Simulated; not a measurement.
# Co2CrGa, r2SCAN: a self-consistent calculation at fixed positions

Program: an electronic-structure code (development build), plane waves with its own PAW datasets. The cell is a slab in vacuum. It was generated, and needn't be a real material.

## Input

Lengths are in Å, energies in eV and positions fractional. Keys for the starting density, mixing and convergence are left out.

```yaml
crystal:
  lattice:
    - [5.885755, 0.0, 0.0]
    - [-0.019244, 4.170186, 0.0]
    - [0.0, 0.0, 17.46954011]
  atoms:
    - { symbol: Co, position: [0.54652, 0.219794, 0.51343882], spin: 3.0 }
    - { symbol: Co, position: [0.990194, 0.221703, 0.48656118], spin: 3.0 }
    - { symbol: Cr, position: [0.247434, 0.786131, 0.49058116], spin: 3.0 }
    - { symbol: Ga, position: [0.742066, 0.738073, 0.50403692] }
kpoints:
  mp_grid: { grid: [3, 4, 1], shift: [0.0, 0.0, 0.0] }
magnetization:
  spin_polarized: true
scf:
  occupations: { method: gaussian, width: 0.0466 }
hamiltonian:
  pseudopotentials: { kind: paw }
  xc: r2scan
efield:
  axis: 3
  dipole_correction: true
basis:
  ecutwfc: 500
```

## Result

- Free energy: -17430.6027 eV per cell, -4357.6507 eV per atom (its zero depends on the PAW datasets)
- Energy extrapolated to zero smearing: -17430.6011 eV per cell
- Valence electrons: 61
- k-points at the start of the run: 7
- Spin: collinear
- Total spin moment of the cell: about -0.3 μB

Electrons near each atom are the smooth valence density's integral over a sphere (radii in Å: Co 1.39, Cr 1.40, Ga 1.40). The spheres may overlap, only waves up to 11 Å⁻¹ are summed, and the values aren't ionic charges. The spin moments are the program's own, from other spheres that don't overlap.

| Atom | Electrons | Spin moment, μB |
|---|---|---|
| Co 1 | 16.30 | 1.86 |
| Co 2 | 16.27 | 1.98 |
| Cr 3 | 12.93 | -3.53 |
| Ga 4 | 12.10 | 0.00 |

Long-wave Fourier components of the smooth valence density, as its integral over the cell times exp(-iG·r), in electrons:

| h k l | d, Å | Re | Im |
|---|---|---|---|
| 0 0 1 | 17.470 | -60.1 | -0.49 |
| 0 0 2 | 8.735 | 57.6 | 0.93 |
| 1 0 0 | 5.886 | 0.25 | 4.66 |
| 0 0 3 | 5.823 | -53.8 | -1.29 |
| 1 0 1 | 5.578 | -1.54 | -7.17 |
| 1 0 -1 | 5.578 | 1.05 | -2.08 |
| 1 0 2 | 4.881 | 2.73 | 9.49 |
| 1 0 -2 | 4.881 | -2.27 | -0.38 |
| 0 0 4 | 4.367 | 49.2 | 1.56 |
| 0 1 0 | 4.170 | 7.01 | -6.86 |
| 1 0 3 | 4.139 | -3.76 | -11.5 |
| 1 0 -3 | 4.139 | 3.35 | 2.62 |
| 0 1 1 | 4.056 | -6.57 | 6.61 |
| 0 1 -1 | 4.056 | -7.27 | 6.92 |

A later search on this cell and these settings reached a state 1.9 meV per atom lower, so the state above isn't the ground state.
